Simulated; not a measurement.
# Ba3SrAs2, a composed functional: a self-consistent calculation at fixed positions

Program: an electronic-structure code (development build), plane waves with its own PAW datasets. The cell is a crystal's, with a point defect. It was generated, and needn't be a real material.

## Input

Lengths are in Å, energies in eV and positions fractional. Keys for the starting density, mixing and convergence are left out.

```yaml
crystal:
  lattice:
    - [0.000216, 4.976805, 0.000942]
    - [5.000729, 0.000216, 0.01365]
    - [2.477377, 2.486916, -8.470737]
  atoms:
    - { symbol: Ba, position: [0.512339, 0.032438, 0.016702] }
    - { symbol: Sr, position: [0.997854, 0.5168, 0.982301] }
    - { symbol: Ba, position: [0.371521, 0.318435, 0.346612] }
    - { symbol: Ba, position: [0.672706, 0.705745, 0.62933] }
    - { symbol: As, position: [0.144044, 0.142726, 0.735783] }
    - { symbol: As, position: [0.843321, 0.831018, 0.285299] }
kpoints:
  mp_grid: { grid: [2, 2, 1], shift: [0, 0, 0] }
magnetization:
  spin_polarized: false
scf:
  occupations: { method: fermi_dirac }
hamiltonian:
  pseudopotentials: { kind: paw }
  xc:
    exchange: pbe
    correlation: pbe
    exx: { coeff: 0.266, omega: 0.211 }
basis:
  ecutwfc: 420
```

## Result

The hybrid ran on the mesh above. Its free energy and density were then corrected to a 4×4×2 mesh, by adding the change that a PBE run showed between the two meshes.

- Free energy: -31130.8105 eV per cell, -5188.4684 eV per atom (its zero depends on the PAW datasets)
- Valence electrons: 70
- k-points at the start of the run: 4
- Spin: not polarised

Electrons near each atom are the smooth valence density's integral over a sphere (radii in Å: Ba 1.40, Sr 1.40, As 1.40). The spheres may overlap, only waves up to 11 Å⁻¹ are summed, and the values aren't ionic charges.

| Atom | Electrons |
|---|---|
| Ba 1 | 7.43 |
| Sr 2 | 8.07 |
| Ba 3 | 7.37 |
| Ba 4 | 7.39 |
| As 5 | 14.02 |
| As 6 | 14.08 |

Long-wave Fourier components of the smooth valence density, as its integral over the cell times exp(-iG·r), in electrons:

| h k l | d, Å | Re | Im |
|---|---|---|---|
| 0 0 1 | 8.478 | 2.17 | -0.41 |
| 0 1 0 | 4.803 | 9.05 | 1.05 |
| 0 1 1 | 4.789 | 11.4 | -1.59 |
| 1 0 0 | 4.776 | 8.49 | 2.17 |
| 1 0 1 | 4.775 | 15.6 | 1.68 |
| 0 0 2 | 4.239 | -13.6 | 3.00 |
| 0 1 -1 | 3.755 | -12.9 | -3.69 |
| 1 0 -1 | 3.736 | -10.4 | -4.91 |
| 0 1 2 | 3.735 | -10.2 | -0.93 |
| 1 0 2 | 3.734 | -8.98 | 4.50 |
| 1 1 1 | 3.528 | 21.3 | 1.57 |
| 1 -1 0 | 3.527 | 21.3 | -2.61 |
| 1 1 0 | 3.262 | -20.3 | 1.57 |
| 1 -1 1 | 3.261 | -19.1 | -0.83 |

This state isn't known to be the ground state.
